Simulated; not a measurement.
# O10V4Li2, a composed functional +U: a self-consistent calculation at fixed positions

Program: an electronic-structure code (development build), plane waves with its own PAW datasets. The cell is strained, with displaced atoms. It was generated, and needn't be a real material.

## Input

Lengths are in Å, energies in eV and positions fractional. Keys for the starting density, mixing and convergence are left out.

```yaml
crystal:
  lattice:
    - [-11.16254644, 0.07360173, 0.05483731]
    - [0.02364025, -4.88874075, 1.73444483]
    - [-0.04120899, 4.9275689, 1.84122708]
  atoms:
    - { symbol: O, position: [0.86801311, 0.92531222, 0.03447079] }
    - { symbol: O, position: [0.13420865, 0.04720373, 0.96070414] }
    - { symbol: O, position: [0.37460939, 0.04225263, 0.94871067] }
    - { symbol: O, position: [0.63039013, 0.95081661, 0.03367467] }
    - { symbol: V, position: [0.59328338, 0.78967847, 0.22796684], spin: 2.0 }
    - { symbol: V, position: [0.41975184, 0.19123096, 0.79091434], spin: 2.0 }
    - { symbol: V, position: [0.10587444, 0.1722877, 0.75500984], spin: 2.0 }
    - { symbol: V, position: [0.88799298, 0.78026285, 0.1662874], spin: 2.0 }
    - { symbol: O, position: [0.92727346, 0.22991787, 0.77216537] }
    - { symbol: O, position: [0.06659952, 0.77815273, 0.25291225] }
    - { symbol: O, position: [0.43349956, 0.80362689, 0.25533557] }
    - { symbol: O, position: [0.57743141, 0.2261988, 0.7548874] }
    - { symbol: Li, position: [0.24248338, 0.92584561, 0.11413709] }
    - { symbol: Li, position: [0.74463002, 0.1169784, 0.88489954] }
    - { symbol: O, position: [0.7585667, 0.72594125, 0.29581654] }
    - { symbol: O, position: [0.26492545, 0.29671216, 0.74036385] }
kpoints:
  mp_grid: { grid: [2, 5, 5], shift: [0.5, 0.0, 0.5] }
magnetization:
  spin_polarized: true
scf:
  occupations: { method: cold, width: 0.1291 }
hamiltonian:
  pseudopotentials: { kind: paw }
  xc:
    exchange: { pbe: { weight: 1.0, kappa: 0.93, mu: 0.1992 } }
    correlation: { pbe: { weight: 1.0, beta: 0.0714 } }
  hubbard:
    projectors: all-electron-ortho-atomic
    sites: [{ species: V, l: d, u_eff: 5.42 }]
basis:
  ecutwfc: 420
```

## Result

- Free energy: -17680.7755 eV per cell, -1105.0485 eV per atom (its zero depends on the PAW datasets)
- Energy extrapolated to zero smearing: -17680.7755 eV per cell
- Valence electrons: 118
- k-points at the start of the run: 25
- Spin: collinear
- Total spin moment of the cell: about 2.0 μB

Electrons near each atom are the smooth valence density's integral over a sphere (radii in Å: O 0.95, V 1.40, Li 1.40). The spheres may overlap, only waves up to 11 Å⁻¹ are summed, and the values aren't ionic charges. The spin moments are the program's own, from other spheres that don't overlap.

| Atom | Electrons | Spin moment, μB |
|---|---|---|
| O 1 | 6.23 | 0.00 |
| O 2 | 5.71 | -0.12 |
| O 3 | 5.76 | -0.06 |
| O 4 | 5.60 | -0.18 |
| V 5 | 13.93 | 0.86 |
| V 6 | 14.48 | 0.29 |
| V 7 | 13.80 | 0.67 |
| V 8 | 15.45 | 0.02 |
| O 9 | 5.74 | -0.02 |
| O 10 | 5.81 | -0.03 |
| O 11 | 5.86 | -0.02 |
| O 12 | 5.95 | -0.01 |
| Li 13 | 3.36 | 0.00 |
| Li 14 | 3.28 | 0.00 |
| O 15 | 5.85 | -0.01 |
| O 16 | 5.71 | -0.16 |

Long-wave Fourier components of the smooth valence density, as its integral over the cell times exp(-iG·r), in electrons:

| h k l | d, Å | Re | Im |
|---|---|---|---|
| 1 0 0 | 11.161 | -2.36 | 1.86 |
| 2 0 0 | 5.581 | 11.0 | 0.17 |
| 0 1 -1 | 4.907 | -47.1 | -0.74 |
| 1 -1 1 | 4.514 | 12.4 | -4.28 |
| 1 1 -1 | 4.471 | -8.74 | 0.50 |
| 3 0 0 | 3.720 | -7.03 | -0.59 |
| 2 -1 1 | 3.709 | -12.3 | 1.61 |
| 2 1 -1 | 3.662 | -18.7 | -0.29 |
| 0 0 1 | 3.383 | 28.7 | 1.74 |
| 0 1 0 | 3.336 | 34.0 | 1.63 |
| 1 0 1 | 3.249 | 21.7 | 1.59 |
| 1 0 -1 | 3.225 | -19.8 | 1.96 |
| 1 1 0 | 3.200 | -23.2 | -0.15 |
| 1 -1 0 | 3.192 | 20.7 | -3.81 |

This state isn't known to be the ground state.
